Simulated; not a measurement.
# TiPd3, r2SCAN: a self-consistent calculation at fixed positions

Program: an electronic-structure code (development build), plane waves with its own PAW datasets. The cell is a known structure type with other elements put in, at an estimated volume. It was generated, and needn't be a real material.

## Input

Lengths are in Å, energies in eV and positions fractional. Keys for the starting density, mixing and convergence are left out.

```yaml
crystal:
  lattice:
    - [0.0, 3.890339, 0.0]
    - [3.890339, 0.0, 0.0]
    - [1.945169, 1.945169, -4.000917]
  atoms:
    - { symbol: Ti, position: [0.0, 0.0, 0.0] }
    - { symbol: Pd, position: [0.75, 0.25, 0.5] }
    - { symbol: Pd, position: [0.25, 0.75, 0.5] }
    - { symbol: Pd, position: [0.5, 0.5, 0.0] }
kpoints:
  mp_grid: { grid: [5, 5, 5], shift: [0.0, 0.0, 0.0] }
magnetization:
  spin_polarized: false
scf:
  occupations: { method: fermi_dirac }
  lower_state_search: "off"
hamiltonian:
  pseudopotentials: { kind: paw }
  xc: r2scan
basis:
  ecutwfc: 500
```

## Result

- Free energy: -23464.1261 eV per cell, -5866.0315 eV per atom (its zero depends on the PAW datasets)
- Energy extrapolated to zero smearing: -23464.0980 eV per cell
- Valence electrons: 66
- k-points at the start of the run: 18
- Spin: not polarised

Electrons near each atom are the smooth valence density's integral over a sphere (radii in Å: Ti 1.40, Pd 1.40). The spheres may overlap, only waves up to 11 Å⁻¹ are summed, and the values aren't ionic charges.

| Atom | Electrons |
|---|---|
| Ti 1 | 10.80 |
| Pd 2 | 17.46 |
| Pd 3 | 17.46 |
| Pd 4 | 17.46 |

Long-wave Fourier components of the smooth valence density, as the integral over the cell of the density times exp(-iG·r), in electrons:

| h k l | d, Å | Re | Im |
|---|---|---|---|
| 0 0 1 | 4.001 | -5.29 | 0.00 |
| 0 1 0 | 3.499 | -4.93 | 0.00 |
| 0 1 1 | 3.499 | -4.93 | 0.00 |
| 1 0 0 | 3.499 | -4.93 | 0.00 |
| 1 0 1 | 3.499 | -4.93 | 0.00 |
| 1 1 1 | 2.751 | -4.09 | 0.00 |
| 1 -1 0 | 2.751 | -4.09 | 0.00 |
| 1 1 2 | 2.267 | 31.8 | 0.00 |
| 1 -1 -1 | 2.267 | 31.8 | 0.00 |
| 1 1 0 | 2.267 | 31.8 | 0.00 |
| 1 -1 1 | 2.267 | 31.8 | 0.00 |
| 0 1 2 | 2.200 | -3.16 | 0.00 |
| 1 0 2 | 2.200 | -3.16 | 0.00 |
| 1 0 -1 | 2.200 | -3.16 | 0.00 |

This state isn't known to be the ground state.
